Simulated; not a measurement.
# Mg2Mo2N4, PBE: a self-consistent calculation at fixed positions

Program: an electronic-structure code (development build), plane waves with its own PAW datasets. The cell is strained, with displaced atoms. It was generated, and needn't be a real material.

## Input

Lengths are in Å, energies in eV and positions fractional. Keys for the starting density, mixing and convergence are left out.

```yaml
crystal:
  lattice:
    - [3.060057, -0.01326, -0.011919]
    - [-1.541507, 2.521775, 0.007627]
    - [-0.0432, 0.006981, 10.356567]
  atoms:
    - { symbol: Mg, position: [0.956072, 0.981138, 0.0078] }
    - { symbol: Mg, position: [0.963683, 0.91933, 0.486518] }
    - { symbol: Mo, position: [0.350807, 0.710323, 0.750004] }
    - { symbol: Mo, position: [0.636608, 0.304382, 0.238186] }
    - { symbol: "N", position: [0.345318, 0.653371, 0.11758] }
    - { symbol: "N", position: [0.675872, 0.352404, 0.638564] }
    - { symbol: "N", position: [0.340708, 0.67134, 0.371766] }
    - { symbol: "N", position: [0.683476, 0.342738, 0.879611] }
kpoints:
  mp_grid: { grid: [7, 7, 2], shift: [0.0, 0.5, 0.5] }
magnetization:
  spin_polarized: false
scf:
  occupations: { method: fermi_dirac }
  lower_state_search: "off"
hamiltonian:
  pseudopotentials: { kind: paw }
  xc: pbe
basis:
  ecutwfc: 420
```

## Result

- Free energy: -15301.4192 eV per cell, -1912.6774 eV per atom (its zero depends on the PAW datasets)
- Energy extrapolated to zero smearing: -15301.4068 eV per cell
- Valence electrons: 68
- k-points at the start of the run: 49
- Spin: not polarised

Electrons near each atom are the smooth valence density's integral over a sphere (radii in Å: Mg 1.40, Mo 1.40, N 1.02). The spheres may overlap, only waves up to 11 Å⁻¹ are summed, and the values aren't ionic charges.

| Atom | Electrons |
|---|---|
| Mg 1 | 9.99 |
| Mg 2 | 9.65 |
| Mo 3 | 13.16 |
| Mo 4 | 13.05 |
| N 5 | 5.09 |
| N 6 | 5.05 |
| N 7 | 4.98 |
| N 8 | 4.97 |

Long-wave Fourier components of the smooth valence density, as the integral over the cell of the density times exp(-iG·r), in electrons:

| h k l | d, Å | Re | Im |
|---|---|---|---|
| 0 0 1 | 10.356 | 1.65 | -0.94 |
| 0 0 2 | 5.178 | -5.31 | -0.94 |
| 0 0 3 | 3.452 | -0.33 | -3.92 |
| 1 -1 0 | 2.625 | 0.03 | -1.19 |
| 1 0 0 | 2.604 | -1.14 | 3.46 |
| 0 0 4 | 2.589 | 13.7 | 3.38 |
| 1 -1 -1 | 2.549 | 2.91 | 4.75 |
| 1 -1 1 | 2.540 | -3.15 | 0.50 |
| 1 0 -1 | 2.529 | -3.27 | 0.88 |
| 1 0 1 | 2.522 | 2.26 | 0.79 |
| 0 1 0 | 2.515 | 2.23 | 4.37 |
| 0 1 1 | 2.445 | -4.11 | -3.65 |
| 0 1 -1 | 2.443 | 4.79 | -2.47 |
| 1 -1 -2 | 2.348 | 18.8 | -0.02 |

This state isn't known to be the ground state.
